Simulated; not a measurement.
# CsCl3Au, a composed functional: a self-consistent calculation at fixed positions

Program: an electronic-structure code (development build), plane waves with its own PAW datasets. The cell is strained, with displaced atoms. It was generated, and needn't be a real material.

## Input

Lengths are in Å, energies in eV and positions fractional. Keys for the starting density, mixing and convergence are left out.

```yaml
crystal:
  lattice:
    - [4.70456, 0.000304, 0.045692]
    - [0.000304, 4.717851, 0.065702]
    - [0.045692, 0.065702, 4.768963]
  atoms:
    - { symbol: Cs, position: [0.485323, 0.492386, 0.490248] }
    - { symbol: Cl, position: [0.510539, 0.994619, 0.059626] }
    - { symbol: Cl, position: [0.976682, 0.515114, 0.006475] }
    - { symbol: Cl, position: [0.005406, 0.990356, 0.493822] }
    - { symbol: Au, position: [0.000895, 0.970404, 0.990472] }
kpoints:
  mp_grid: { grid: [4, 4, 4], shift: [0.0, 0.5, 0.5] }
magnetization:
  spin_polarized: false
scf:
  occupations: { method: fermi_dirac }
  lower_state_search: "off"
hamiltonian:
  pseudopotentials: { kind: paw }
  xc: { exchange: r2scan, correlation: pbesol }
basis:
  ecutwfc: 500
```

## Result

- Free energy: -22137.1561 eV per cell, -4427.4312 eV per atom (its zero depends on the PAW datasets)
- Energy extrapolated to zero smearing: -22137.1424 eV per cell
- Valence electrons: 49
- k-points at the start of the run: 32
- Spin: not polarised

Electrons near each atom are the smooth valence density's integral over a sphere (radii in Å: Cs 1.40, Cl 1.28, Au 1.40). The spheres may overlap, only waves up to 11 Å⁻¹ are summed, and the values aren't ionic charges.

| Atom | Electrons |
|---|---|
| Cs 1 | 6.76 |
| Cl 2 | 6.46 |
| Cl 3 | 6.53 |
| Cl 4 | 6.43 |
| Au 5 | 18.25 |

Long-wave Fourier components of the smooth valence density, as the integral over the cell of the density times exp(-iG·r), in electrons:

| h k l | d, Å | Re | Im |
|---|---|---|---|
| 0 0 1 | 4.767 | 14.7 | -1.80 |
| 0 1 0 | 4.716 | 14.8 | 3.56 |
| 1 0 0 | 4.704 | 15.0 | 0.35 |
| 0 1 1 | 3.400 | 11.9 | 2.32 |
| 1 0 1 | 3.381 | 12.7 | 3.42 |
| 1 -1 0 | 3.331 | 12.1 | -3.20 |
| 1 1 0 | 3.330 | 12.0 | 2.81 |
| 1 0 -1 | 3.316 | 12.3 | -0.92 |
| 0 1 -1 | 3.307 | 11.7 | 3.24 |
| 1 1 1 | 2.774 | -1.01 | 3.11 |
| 1 -1 -1 | 2.738 | -0.93 | -3.92 |
| 1 -1 1 | 2.723 | -0.47 | -0.70 |
| 1 1 -1 | 2.688 | -0.52 | -0.15 |
| 0 0 2 | 2.384 | 17.0 | -0.26 |

This state isn't known to be the ground state.
